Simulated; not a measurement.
# Zr4C2S2, r2SCAN: a self-consistent calculation at fixed positions

Program: an electronic-structure code (development build), plane waves with its own PAW datasets. The cell is strained, with displaced atoms. It was generated, and needn't be a real material.

## Input

Lengths are in Å, energies in eV and positions fractional. Keys for the starting density, mixing and convergence are left out.

```yaml
crystal:
  lattice:
    - [1.790966, 2.978228, 0.040482]
    - [-1.732515, 2.944481, 0.085043]
    - [-0.158901, 0.258432, 12.397878]
  atoms:
    - { symbol: Zr, position: [0.32187, 0.348709, 0.091752] }
    - { symbol: Zr, position: [0.644865, 0.659089, 0.607501] }
    - { symbol: Zr, position: [0.382418, 0.296957, 0.410325] }
    - { symbol: Zr, position: [0.72961, 0.672533, 0.884857] }
    - { symbol: C, position: [0.98919, 0.950162, 0.023241] }
    - { symbol: C, position: [0.928892, 0.052253, 0.511248] }
    - { symbol: S, position: [0.672217, 0.624122, 0.241362] }
    - { symbol: S, position: [0.347925, 0.314236, 0.747067] }
kpoints:
  mp_grid: { grid: [6, 6, 2], shift: [0.5, 0.0, 0.5] }
magnetization:
  spin_polarized: false
scf:
  occupations: { method: cold, width: 0.0575 }
  lower_state_search: "off"
hamiltonian:
  pseudopotentials: { kind: paw }
  xc: r2scan
basis:
  ecutwfc: 500
```

## Result

- Free energy: -19104.9062 eV per cell, -2388.1133 eV per atom (its zero depends on the PAW datasets)
- Energy extrapolated to zero smearing: -19104.9058 eV per cell
- Valence electrons: 68
- k-points at the start of the run: 36
- Spin: not polarised

Electrons near each atom are the smooth valence density's integral over a sphere (radii in Å: Zr 1.40, C 1.06, S 1.32). The spheres may overlap, only waves up to 11 Å⁻¹ are summed, and the values aren't ionic charges.

| Atom | Electrons |
|---|---|
| Zr 1 | 10.40 |
| Zr 2 | 10.25 |
| Zr 3 | 10.14 |
| Zr 4 | 10.06 |
| C 5 | 3.95 |
| C 6 | 3.92 |
| S 7 | 5.47 |
| S 8 | 5.68 |

Long-wave Fourier components of the smooth valence density, as the integral over the cell of the density times exp(-iG·r), in electrons:

| h k l | d, Å | Re | Im |
|---|---|---|---|
| 0 0 1 | 12.386 | -0.26 | 2.08 |
| 0 0 2 | 6.193 | 8.86 | -2.24 |
| 0 0 3 | 4.129 | -2.01 | -2.65 |
| 0 0 4 | 3.097 | -9.14 | -2.20 |
| 1 0 0 | 3.054 | -9.65 | 2.68 |
| 0 1 0 | 3.000 | -9.35 | -0.87 |
| 1 0 -1 | 2.966 | 11.3 | -1.60 |
| 1 0 1 | 2.965 | -3.28 | -0.69 |
| 1 1 0 | 2.959 | -9.37 | 2.45 |
| 0 1 1 | 2.945 | -8.62 | 2.02 |
| 1 1 1 | 2.906 | 4.10 | -0.20 |
| 0 1 -1 | 2.887 | 6.40 | 2.73 |
| 1 1 -1 | 2.851 | -8.83 | 4.25 |
| 0 1 2 | 2.748 | 4.28 | -0.87 |

This state isn't known to be the ground state.
